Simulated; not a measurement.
# BiPd3, r2SCAN: a self-consistent calculation at fixed positions

Program: an electronic-structure code (development build), plane waves with its own PAW datasets. The cell is a known structure type with other elements put in, then strained and with its atoms displaced. It was generated, and needn't be a real material.

## Input

Lengths are in Å, energies in eV and positions fractional. Keys for the starting density, mixing and convergence are left out.

```yaml
crystal:
  lattice:
    - [4.249377, 0.005953, 0.001582]
    - [0.005953, 4.246485, -0.001075]
    - [0.001582, -0.001075, 4.235152]
  atoms:
    - { symbol: Bi, position: [0.010288, 0.995874, 0.026301] }
    - { symbol: Pd, position: [0.002858, 0.509831, 0.49494] }
    - { symbol: Pd, position: [0.509341, 0.014674, 0.513259] }
    - { symbol: Pd, position: [0.428559, 0.498445, 0.9876] }
kpoints:
  mp_grid: { grid: [4, 4, 4], shift: [0.0, 0.0, 0.0] }
magnetization:
  spin_polarized: false
scf:
  occupations: { method: fermi_dirac, width: 0.0255 }
  lower_state_search: "off"
hamiltonian:
  pseudopotentials: { kind: paw }
  xc: r2scan
basis:
  ecutwfc: 500
```

## Result

- Free energy: -33368.6819 eV per cell, -8342.1705 eV per atom (its zero depends on the PAW datasets)
- Energy extrapolated to zero smearing: -33368.6774 eV per cell
- Valence electrons: 69
- k-points at the start of the run: 36
- Spin: not polarised

Electrons near each atom are the smooth valence density's integral over a sphere (radii in Å: Bi 1.40, Pd 1.40). The spheres may overlap, only waves up to 11 Å⁻¹ are summed, and the values aren't ionic charges.

| Atom | Electrons |
|---|---|
| Bi 1 | 12.82 |
| Pd 2 | 17.21 |
| Pd 3 | 17.18 |
| Pd 4 | 17.24 |

Long-wave Fourier components of the smooth valence density, as its integral over the cell times exp(-iG·r), in electrons:

| h k l | d, Å | Re | Im |
|---|---|---|---|
| 1 0 0 | 4.249 | -2.47 | -6.35 |
| 0 1 0 | 4.247 | -3.95 | -0.30 |
| 0 0 1 | 4.235 | -4.04 | 0.12 |
| 1 1 0 | 3.008 | -4.86 | 7.62 |
| 1 0 1 | 3.001 | -2.52 | -9.52 |
| 1 -1 0 | 2.999 | -4.94 | 3.40 |
| 0 1 -1 | 2.999 | -3.98 | 1.28 |
| 1 0 -1 | 2.999 | -3.02 | -2.60 |
| 0 1 1 | 2.998 | -3.67 | -0.42 |
| 1 1 1 | 2.453 | 33.3 | 1.02 |
| 1 1 -1 | 2.452 | 34.3 | 2.65 |
| 1 -1 1 | 2.449 | 33.6 | 3.51 |
| 1 -1 -1 | 2.447 | 34.3 | 5.12 |
| 2 0 0 | 2.125 | 26.0 | 4.48 |

This state isn't known to be the ground state.
